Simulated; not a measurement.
# PAsZrH2O6, a composed functional: a self-consistent calculation at fixed positions

Program: an electronic-structure code (development build), plane waves with its own PAW datasets. The cell is a crystal's, with a point defect. It was generated, and needn't be a real material.

## Input

Lengths are in Å, energies in eV and positions fractional. Keys for the starting density, mixing and convergence are left out.

```yaml
crystal:
  lattice:
    - [5.61914, 0.227312, 0.068377]
    - [-2.612711, 4.629447, -0.127159]
    - [0.070409, -0.110543, 5.781591]
  atoms:
    - { symbol: P, position: [0.343376, 0.670321, 0.300642] }
    - { symbol: As, position: [0.664672, 0.344094, 0.693239] }
    - { symbol: Zr, position: [0.999265, 0.99924, 0.002667] }
    - { symbol: H, position: [0.337463, 0.658519, 0.554272] }
    - { symbol: H, position: [0.665382, 0.337318, 0.443386] }
    - { symbol: O, position: [0.182937, 0.828004, 0.216917] }
    - { symbol: O, position: [0.174514, 0.357364, 0.211511] }
    - { symbol: O, position: [0.645317, 0.811382, 0.218803] }
    - { symbol: O, position: [0.817977, 0.175102, 0.791474] }
    - { symbol: O, position: [0.83309, 0.652513, 0.793398] }
    - { symbol: O, position: [0.366672, 0.184213, 0.792195] }
kpoints:
  mp_grid: { grid: [4, 4, 3], shift: [0.5, 0.0, 0.5] }
magnetization:
  spin_polarized: false
scf:
  occupations: { method: fermi_dirac, width: 0.0384 }
  lower_state_search: "off"
hamiltonian:
  pseudopotentials: { kind: paw }
  xc: { exchange: rpbe, correlation: none }
total_charge: 2
basis:
  ecutwfc: 420
```

## Result

- Free energy: -13108.5255 eV per cell, -1191.6841 eV per atom (its zero depends on the PAW datasets)
- Energy extrapolated to zero smearing: -13108.4947 eV per cell
- Valence electrons: 68
- k-points at the start of the run: 24
- Spin: not polarised

Electrons near each atom are the smooth valence density's integral over a sphere (radii in Å: P 1.39, As 1.40, Zr 1.40, H 0.66, O 0.95). The spheres may overlap, only waves up to 11 Å⁻¹ are summed, and the values aren't ionic charges.

| Atom | Electrons |
|---|---|
| P 1 | 7.79 |
| As 2 | 17.25 |
| Zr 3 | 9.97 |
| H 4 | 0.70 |
| H 5 | 0.74 |
| O 6 | 5.73 |
| O 7 | 5.79 |
| O 8 | 5.73 |
| O 9 | 5.75 |
| O 10 | 5.92 |
| O 11 | 5.77 |

Long-wave Fourier components of the smooth valence density, as its integral over the cell times exp(-iG·r), in electrons:

| h k l | d, Å | Re | Im |
|---|---|---|---|
| 0 0 1 | 5.777 | 9.90 | 8.44 |
| 1 0 0 | 5.005 | 2.46 | 8.21 |
| 0 1 0 | 4.728 | 2.01 | -7.21 |
| 1 -1 0 | 4.655 | 3.77 | -8.58 |
| 1 0 1 | 3.788 | -9.26 | -6.81 |
| 1 0 -1 | 3.778 | 30.9 | 1.69 |
| 0 1 -1 | 3.733 | -9.03 | 6.83 |
| 1 -1 1 | 3.701 | 30.5 | -1.44 |
| 0 1 1 | 3.589 | 29.6 | -2.31 |
| 1 -1 -1 | 3.553 | -10.0 | 6.45 |
| 0 0 2 | 2.888 | -24.5 | -4.38 |
| 1 1 0 | 2.850 | 9.32 | -0.02 |
| 2 -1 0 | 2.802 | 9.29 | 1.30 |
| 1 -2 0 | 2.655 | 8.45 | 0.29 |

This state isn't known to be the ground state.
